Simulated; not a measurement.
# Ta5As4, a composed functional: a self-consistent calculation at fixed positions

Program: an electronic-structure code (development build), plane waves with its own PAW datasets. The cell is a slab in vacuum. It was generated, and needn't be a real material.

## Input

Lengths are in Å, energies in eV and positions fractional. Keys for the starting density, mixing and convergence are left out.

```yaml
crystal:
  lattice:
    - [7.233588, 0.0, 0.0]
    - [-0.417572, 7.236149, 0.0]
    - [0.0, 0.0, 19.42582301]
  atoms:
    - { symbol: Ta, position: [0.023385, 0.992826, 0.44215067] }
    - { symbol: As, position: [0.808105, 0.273866, 0.49891827] }
    - { symbol: As, position: [0.700101, 0.732173, 0.47653823] }
    - { symbol: As, position: [0.327829, 0.577439, 0.54957567] }
    - { symbol: As, position: [0.361376, 0.222172, 0.4375619] }
    - { symbol: Ta, position: [0.019503, 0.640983, 0.50650569] }
    - { symbol: Ta, position: [0.343772, 0.88548, 0.48767248] }
    - { symbol: Ta, position: [0.147407, 0.246837, 0.55933947] }
    - { symbol: Ta, position: [0.758225, 0.974875, 0.5624381] }
kpoints:
  mp_grid: { grid: [3, 3, 1], shift: [0.5, 0.5, 0.0] }
magnetization:
  spin_polarized: false
scf:
  occupations: { method: methfessel_paxton, width: 0.0562 }
  lower_state_search: "off"
hamiltonian:
  pseudopotentials: { kind: paw }
  xc:
    exchange: { pbe: { weight: 1.0, kappa: 1.278, mu: 0.1673 } }
    correlation: pbesol
efield:
  axis: 3
  dipole_correction: true
basis:
  ecutwfc: 420
```

## Result

- Free energy: -68729.5090 eV per cell, -7636.6121 eV per atom (its zero depends on the PAW datasets)
- Energy extrapolated to zero smearing: -68729.5088 eV per cell
- Valence electrons: 125
- k-points at the start of the run: 5
- Spin: not polarised

Electrons near each atom are the smooth valence density's integral over a sphere (radii in Å: Ta 1.40, As 1.40). The spheres may overlap, only waves up to 11 Å⁻¹ are summed, and the values aren't ionic charges.

| Atom | Electrons |
|---|---|
| Ta 1 | 11.09 |
| As 2 | 14.06 |
| As 3 | 14.23 |
| As 4 | 14.23 |
| As 5 | 13.90 |
| Ta 6 | 11.12 |
| Ta 7 | 11.12 |
| Ta 8 | 10.89 |
| Ta 9 | 11.06 |

Long-wave Fourier components of the smooth valence density, as its integral over the cell times exp(-iG·r), in electrons:

| h k l | d, Å | Re | Im |
|---|---|---|---|
| 0 0 1 | 19.426 | -118 | 1.08 |
| 0 0 2 | 9.713 | 100 | -1.61 |
| 0 1 0 | 7.236 | 10.4 | 0.28 |
| 1 0 0 | 7.222 | 8.68 | -7.10 |
| 0 1 1 | 6.781 | -10.6 | -6.27 |
| 0 1 -1 | 6.781 | -7.54 | 3.64 |
| 1 0 1 | 6.769 | -8.85 | 7.56 |
| 1 0 -1 | 6.769 | -7.76 | 3.99 |
| 0 0 3 | 6.475 | -75.2 | 1.35 |
| 0 1 2 | 5.803 | 8.15 | 13.3 |
| 0 1 -2 | 5.803 | 2.86 | -5.19 |
| 1 0 2 | 5.795 | 7.84 | -5.31 |
| 1 0 -2 | 5.795 | 6.83 | 1.06 |
| 1 -1 0 | 5.266 | 11.4 | 12.3 |

This state isn't known to be the ground state.
